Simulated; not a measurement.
# NBi, r2SCAN0: a self-consistent calculation at fixed positions

Program: an electronic-structure code (development build), plane waves with its own PAW datasets. The cell is a known structure type with other elements put in, at an estimated volume. It was generated, and needn't be a real material.

## Input

Lengths are in Å, energies in eV and positions fractional. Keys for the starting density, mixing and convergence are left out.

```yaml
crystal:
  lattice:
    - [0.0, 2.811822, 2.811822]
    - [2.811822, 0.0, 2.811822]
    - [2.811822, 2.811822, 0.0]
  atoms:
    - { symbol: "N", position: [0.0, 0.0, 0.0] }
    - { symbol: Bi, position: [0.5, 0.5, 0.5] }
kpoints:
  mp_grid: { grid: [3, 3, 3], shift: [0, 0, 0] }
magnetization:
  spin_polarized: false
scf:
  occupations: { method: cold, width: 0.0306 }
hamiltonian:
  pseudopotentials: { kind: paw }
  xc: r2scan0
basis:
  ecutwfc: 500
```

## Result

The hybrid ran on the mesh above. Its free energy and density were then corrected to a 6×6×6 mesh, by adding the change that an r2SCAN run showed between the two meshes.

- Free energy: -12789.9552 eV per cell, -6394.9776 eV per atom (its zero depends on the PAW datasets)
- Valence electrons: 20
- k-points at the start of the run: 4
- Spin: not polarised

Electrons near each atom are the smooth valence density's integral over a sphere (radii in Å: N 1.02, Bi 1.40). The spheres may overlap, only waves up to 11 Å⁻¹ are summed, and the values aren't ionic charges.

| Atom | Electrons |
|---|---|
| N 1 | 4.43 |
| Bi 2 | 12.40 |

Long-wave Fourier components of the smooth valence density, as its integral over the cell times exp(-iG·r), in electrons:

| h k l | d, Å | Re | Im |
|---|---|---|---|
| 0 0 1 | 3.247 | -4.80 | 0.00 |
| 0 1 0 | 3.247 | -4.80 | 0.00 |
| 1 0 0 | 3.247 | -4.80 | 0.00 |
| 1 1 1 | 3.247 | -4.80 | 0.00 |
| 0 1 1 | 2.812 | 10.5 | 0.00 |
| 1 0 1 | 2.812 | 10.5 | 0.00 |
| 1 1 0 | 2.812 | 10.5 | 0.00 |
| 1 2 1 | 1.988 | 6.28 | 0.00 |
| 2 1 1 | 1.988 | 6.28 | 0.00 |
| 0 1 -1 | 1.988 | 6.28 | 0.00 |
| 1 0 -1 | 1.988 | 6.28 | 0.00 |
| 1 1 2 | 1.988 | 6.28 | 0.00 |
| 1 -1 0 | 1.988 | 6.28 | 0.00 |
| 0 1 2 | 1.696 | -1.88 | 0.00 |

This state isn't known to be the ground state.
